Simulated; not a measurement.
# I6Ge2Pb2, a composed functional: a self-consistent calculation at fixed positions

Program: an electronic-structure code (development build), plane waves with its own PAW datasets. The cell is a known structure type with other elements put in, then strained and with its atoms displaced. It was generated, and needn't be a real material.

## Input

Lengths are in Å, energies in eV and positions fractional. Keys for the starting density, mixing and convergence are left out.

```yaml
crystal:
  lattice:
    - [4.536185, 0.042117, -0.026201]
    - [2.200318, -7.419857, -0.061061]
    - [0.067172, -0.076408, -12.425839]
  atoms:
    - { symbol: I, position: [0.947764, 0.191575, 0.740708] }
    - { symbol: I, position: [0.143179, 0.816649, 0.24908] }
    - { symbol: Ge, position: [0.246805, 0.493784, 0.745661] }
    - { symbol: Ge, position: [0.747254, 0.479341, 0.230969] }
    - { symbol: I, position: [0.620377, 0.737351, 0.944991] }
    - { symbol: I, position: [0.400505, 0.2768, 0.430405] }
    - { symbol: I, position: [0.31517, 0.256582, 0.095399] }
    - { symbol: I, position: [0.54123, 0.752165, 0.534661] }
    - { symbol: Pb, position: [0.00528, 0.024004, 0.003957] }
    - { symbol: Pb, position: [0.985103, 0.036206, 0.489359] }
kpoints:
  mp_grid: { grid: [4, 3, 2], shift: [0.5, 0.5, 0.5] }
magnetization:
  spin_polarized: false
scf:
  occupations: { method: fermi_dirac }
  lower_state_search: "off"
hamiltonian:
  pseudopotentials: { kind: paw }
  xc: { exchange: { b88: 0.36, pbe: 0.64 }, correlation: pbe }
basis:
  ecutwfc: 420
```

## Result

- Free energy: -77566.5081 eV per cell, -7756.6508 eV per atom (its zero depends on the PAW datasets)
- Energy extrapolated to zero smearing: -77566.3487 eV per cell
- Valence electrons: 158
- k-points at the start of the run: 12
- Spin: not polarised

Electrons near each atom are the smooth valence density's integral over a sphere (radii in Å: I 1.40, Ge 1.40, Pb 1.40). The spheres may overlap, only waves up to 11 Å⁻¹ are summed, and the values aren't ionic charges.

| Atom | Electrons |
|---|---|
| I 1 | 15.02 |
| I 2 | 15.03 |
| Ge 3 | 12.26 |
| Ge 4 | 12.25 |
| I 5 | 15.05 |
| I 6 | 15.11 |
| I 7 | 15.11 |
| I 8 | 15.10 |
| Pb 9 | 11.88 |
| Pb 10 | 11.92 |

Long-wave Fourier components of the smooth valence density, as its integral over the cell times exp(-iG·r), in electrons:

| h k l | d, Å | Re | Im |
|---|---|---|---|
| 0 0 1 | 12.425 | -1.53 | -8.26 |
| 0 1 0 | 7.439 | 6.02 | -6.73 |
| 0 1 1 | 6.419 | 2.49 | 1.11 |
| 0 1 -1 | 6.347 | -4.06 | 2.99 |
| 0 0 2 | 6.212 | 9.03 | -3.76 |
| 0 1 2 | 4.799 | 23.8 | 9.03 |
| 0 1 -2 | 4.739 | 37.0 | 5.82 |
| 1 0 0 | 4.361 | 2.34 | -12.7 |
| 1 1 0 | 4.316 | 12.2 | -15.0 |
| 0 0 3 | 4.141 | -10.6 | -8.98 |
| 1 0 1 | 4.124 | 2.63 | 7.24 |
| 1 0 -1 | 4.106 | 12.9 | -2.73 |
| 1 1 1 | 4.096 | -4.01 | -6.49 |
| 1 1 -1 | 4.059 | -13.2 | -2.65 |

This state isn't known to be the ground state.
